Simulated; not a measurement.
# Lu2Na2SeS3, r2SCAN: a self-consistent calculation at fixed positions

Program: an electronic-structure code (development build), plane waves with its own PAW datasets. The cell is a crystal's, with a point defect. It was generated, and needn't be a real material.

## Input

Lengths are in Å, energies in eV and positions fractional. Keys for the starting density, mixing and convergence are left out.

```yaml
crystal:
  lattice:
    - [6.129685, 3.504872, -0.00927]
    - [-2.003099, 3.435366, -0.000742]
    - [2.035978, 1.16265, 6.802283]
  atoms:
    - { symbol: Lu, position: [0.990229, 0.550933, 0.530936] }
    - { symbol: Lu, position: [0.516369, 0.948174, 0.562084] }
    - { symbol: Na, position: [0.006307, 0.932284, 0.978419] }
    - { symbol: Na, position: [0.512509, 0.570293, 0.035432] }
    - { symbol: Se, position: [0.293121, 0.512554, 0.723112] }
    - { symbol: S, position: [0.750558, 0.938524, 0.757082] }
    - { symbol: S, position: [0.272733, 0.058802, 0.253496] }
    - { symbol: S, position: [0.793417, 0.606823, 0.25244] }
kpoints:
  mp_grid: { grid: [3, 5, 3], shift: [0.0, 0.0, 0.5] }
magnetization:
  spin_polarized: false
scf:
  occupations: { method: fermi_dirac }
  lower_state_search: "off"
hamiltonian:
  pseudopotentials: { kind: paw }
  xc: r2scan
basis:
  ecutwfc: 500
```

## Result

- Free energy: -40673.3865 eV per cell, -5084.1733 eV per atom (its zero depends on the PAW datasets)
- Energy extrapolated to zero smearing: -40673.3865 eV per cell
- Valence electrons: 102
- k-points at the start of the run: 23
- Spin: not polarised

Electrons near each atom are the smooth valence density's integral over a sphere (radii in Å: Lu 1.40, Na 1.40, Se 1.40, S 1.32). The spheres may overlap, only waves up to 11 Å⁻¹ are summed, and the values aren't ionic charges.

| Atom | Electrons |
|---|---|
| Lu 1 | 22.71 |
| Lu 2 | 22.98 |
| Na 3 | 8.37 |
| Na 4 | 8.32 |
| Se 5 | 15.36 |
| S 6 | 5.53 |
| S 7 | 5.24 |
| S 8 | 5.32 |

Long-wave Fourier components of the smooth valence density, as its integral over the cell times exp(-iG·r), in electrons:

| h k l | d, Å | Re | Im |
|---|---|---|---|
| 0 0 1 | 6.805 | -29.5 | 21.3 |
| 1 0 0 | 6.678 | -3.23 | -5.18 |
| 1 0 1 | 5.800 | 7.14 | -6.21 |
| 1 0 -1 | 4.142 | -7.76 | 4.52 |
| 0 1 0 | 3.977 | -8.48 | 22.2 |
| 1 0 2 | 3.531 | 5.05 | 22.3 |
| 2 0 1 | 3.477 | -21.9 | 0.98 |
| 0 1 -1 | 3.434 | 7.73 | -1.93 |
| 0 1 1 | 3.433 | -1.26 | -9.10 |
| 1 -1 0 | 3.429 | -15.3 | 8.67 |
| 1 1 0 | 3.405 | -24.5 | 9.22 |
| 0 0 2 | 3.403 | 21.9 | -24.5 |
| 2 0 0 | 3.339 | 30.5 | 5.56 |
| 1 -1 1 | 3.291 | 22.9 | -11.3 |

This state isn't known to be the ground state.
